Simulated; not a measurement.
# ErIn3, PBE: a self-consistent calculation at fixed positions

Program: an electronic-structure code (development build), plane waves with its own PAW datasets. The cell is a known structure type with other elements put in, then strained and with its atoms displaced. It was generated, and needn't be a real material.

## Input

Lengths are in Å, energies in eV and positions fractional. Keys for the starting density, mixing and convergence are left out.

```yaml
crystal:
  lattice:
    - [4.586205, -0.06612, -0.049733]
    - [-0.06612, 4.60861, 0.021446]
    - [-0.049733, 0.021446, 4.603844]
  atoms:
    - { symbol: Er, position: [0.961453, 0.010084, 0.000555] }
    - { symbol: In, position: [0.985395, 0.512196, 0.494165] }
    - { symbol: In, position: [0.485005, 0.989862, 0.488365] }
    - { symbol: In, position: [0.504257, 0.470734, 0.993005] }
kpoints:
  mp_grid: { grid: [4, 4, 4], shift: [0.5, 0.0, 0.5] }
magnetization:
  spin_polarized: false
scf:
  occupations: { method: cold, width: 0.2083 }
  lower_state_search: "off"
hamiltonian:
  pseudopotentials: { kind: paw }
  xc: pbe
basis:
  ecutwfc: 420
```

## Result

- Free energy: -28880.6860 eV per cell, -7220.1715 eV per atom (its zero depends on the PAW datasets)
- Energy extrapolated to zero smearing: -28880.6938 eV per cell
- Valence electrons: 61
- k-points at the start of the run: 32
- Spin: not polarised

Electrons near each atom are the smooth valence density's integral over a sphere (radii in Å: Er 1.40, In 1.40). The spheres may overlap, only waves up to 11 Å⁻¹ are summed, and the values aren't ionic charges.

| Atom | Electrons |
|---|---|
| Er 1 | 20.06 |
| In 2 | 11.48 |
| In 3 | 11.49 |
| In 4 | 11.50 |

Long-wave Fourier components of the smooth valence density, as its integral over the cell times exp(-iG·r), in electrons:

| h k l | d, Å | Re | Im |
|---|---|---|---|
| 0 1 0 | 4.607 | 8.11 | -1.58 |
| 0 0 1 | 4.603 | 7.96 | -0.73 |
| 1 0 0 | 4.584 | 7.41 | 4.57 |
| 1 -1 0 | 3.297 | 6.41 | 1.31 |
| 1 0 -1 | 3.283 | 6.74 | 4.05 |
| 0 1 1 | 3.271 | 7.42 | -4.31 |
| 0 1 -1 | 3.242 | 7.14 | -2.88 |
| 1 0 1 | 3.214 | 6.63 | 3.76 |
| 1 1 0 | 3.204 | 6.87 | 2.57 |
| 1 -1 -1 | 2.708 | 33.1 | 2.99 |
| 1 -1 1 | 2.653 | 32.5 | 4.90 |
| 1 1 -1 | 2.641 | 33.0 | 3.58 |
| 1 1 1 | 2.619 | 32.5 | 5.47 |
| 0 2 0 | 2.304 | 28.4 | 0.40 |

This state isn't known to be the ground state.
